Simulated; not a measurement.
# Se4Cd4Cr4S4, r2SCAN +U: a self-consistent calculation at fixed positions

Program: an electronic-structure code (development build), plane waves with its own PAW datasets. The cell is a known structure type with other elements put in, at an estimated volume. It was generated, and needn't be a real material.

## Input

Lengths are in Å, energies in eV and positions fractional. Keys for the starting density, mixing and convergence are left out.

```yaml
crystal:
  lattice:
    - [8.312748, 0.0, 0.0]
    - [4.156374, -8.478208, 0.0]
    - [0.0, 0.0, -4.256228]
  atoms:
    - { symbol: Se, position: [0.7382, 0.0, 0.5] }
    - { symbol: Se, position: [0.2618, 0.0, 0.5] }
    - { symbol: Se, position: [0.8529, 0.2942, 0.5] }
    - { symbol: Se, position: [0.1471, 0.7058, 0.5] }
    - { symbol: Cd, position: [0.5736, 0.2794, 0.0] }
    - { symbol: Cd, position: [0.4264, 0.7206, 0.0] }
    - { symbol: Cd, position: [0.853, 0.7206, 0.0] }
    - { symbol: Cd, position: [0.147, 0.2794, 0.0] }
    - { symbol: Cr, position: [0.7525, 0.495, 0.0] }
    - { symbol: Cr, position: [0.2475, 0.505, 0.0] }
    - { symbol: Cr, position: [0.5, 0.0, 0.0] }
    - { symbol: Cr, position: [0.0, 0.0, 0.0] }
    - { symbol: S, position: [0.6078, 0.2586, 0.5] }
    - { symbol: S, position: [0.3922, 0.7414, 0.5] }
    - { symbol: S, position: [0.8664, 0.7414, 0.5] }
    - { symbol: S, position: [0.1336, 0.2586, 0.5] }
kpoints:
  mp_grid: { grid: [3, 2, 4], shift: [0.5, 0.5, 0.0] }
magnetization:
  spin_polarized: false
scf:
  occupations: { method: cold, width: 0.0289 }
  lower_state_search: "off"
hamiltonian:
  pseudopotentials: { kind: paw }
  xc: r2scan
  hubbard:
    projectors: all-electron-ortho-atomic
    sites: [{ species: Cr, l: d, u: 7.34, j: 0.8 }]
basis:
  ecutwfc: 500
```

## Result

- Free energy: -72098.4740 eV per cell, -4506.1546 eV per atom (its zero depends on the PAW datasets)
- Energy extrapolated to zero smearing: -72098.4745 eV per cell
- Valence electrons: 224
- k-points at the start of the run: 9
- Spin: not polarised

Electrons near each atom are the smooth valence density's integral over a sphere (radii in Å: Se 1.40, Cd 1.40, Cr 1.40, S 1.32). The spheres may overlap, only waves up to 11 Å⁻¹ are summed, and the values aren't ionic charges.

| Atom | Electrons |
|---|---|
| Se 1 | 15.43 |
| Se 2 | 15.43 |
| Se 3 | 15.43 |
| Se 4 | 15.43 |
| Cd 5 | 19.36 |
| Cd 6 | 19.36 |
| Cd 7 | 19.36 |
| Cd 8 | 19.36 |
| Cr 9 | 13.22 |
| Cr 10 | 13.22 |
| Cr 11 | 12.98 |
| Cr 12 | 12.50 |
| S 13 | 6.13 |
| S 14 | 6.13 |
| S 15 | 6.14 |
| S 16 | 6.14 |

Eigenvalues of the Hubbard occupation matrices (for one spin):

- Cr 9 3d: 0.03 0.04 0.85 0.89 0.98
- Cr 10 3d: 0.03 0.04 0.85 0.89 0.98
- Cr 11 3d: 0.02 0.03 0.66 0.95 0.99
- Cr 12 3d: 0.04 0.05 0.14 0.99 1.00

Long-wave Fourier components of the smooth valence density, as its integral over the cell times exp(-iG·r), in electrons:

| h k l | d, Å | Re | Im |
|---|---|---|---|
| 0 1 0 | 8.478 | 6.66 | 0.00 |
| 1 0 0 | 7.464 | 3.98 | 0.00 |
| 1 1 0 | 7.464 | 3.99 | 0.00 |
| 1 2 0 | 4.674 | -14.0 | 0.00 |
| 1 -1 0 | 4.674 | -14.0 | 0.00 |
| 0 0 1 | 4.256 | 41.5 | 0.00 |
| 0 2 0 | 4.239 | -26.8 | 0.00 |
| 2 1 0 | 4.156 | -27.3 | 0.00 |
| 0 1 1 | 3.804 | -28.8 | 0.00 |
| 0 1 -1 | 3.804 | -28.8 | 0.00 |
| 2 0 0 | 3.732 | -20.6 | 0.00 |
| 2 2 0 | 3.732 | -20.6 | 0.00 |
| 1 0 1 | 3.697 | -21.0 | 0.00 |
| 1 0 -1 | 3.697 | -21.0 | 0.00 |

This state isn't known to be the ground state.
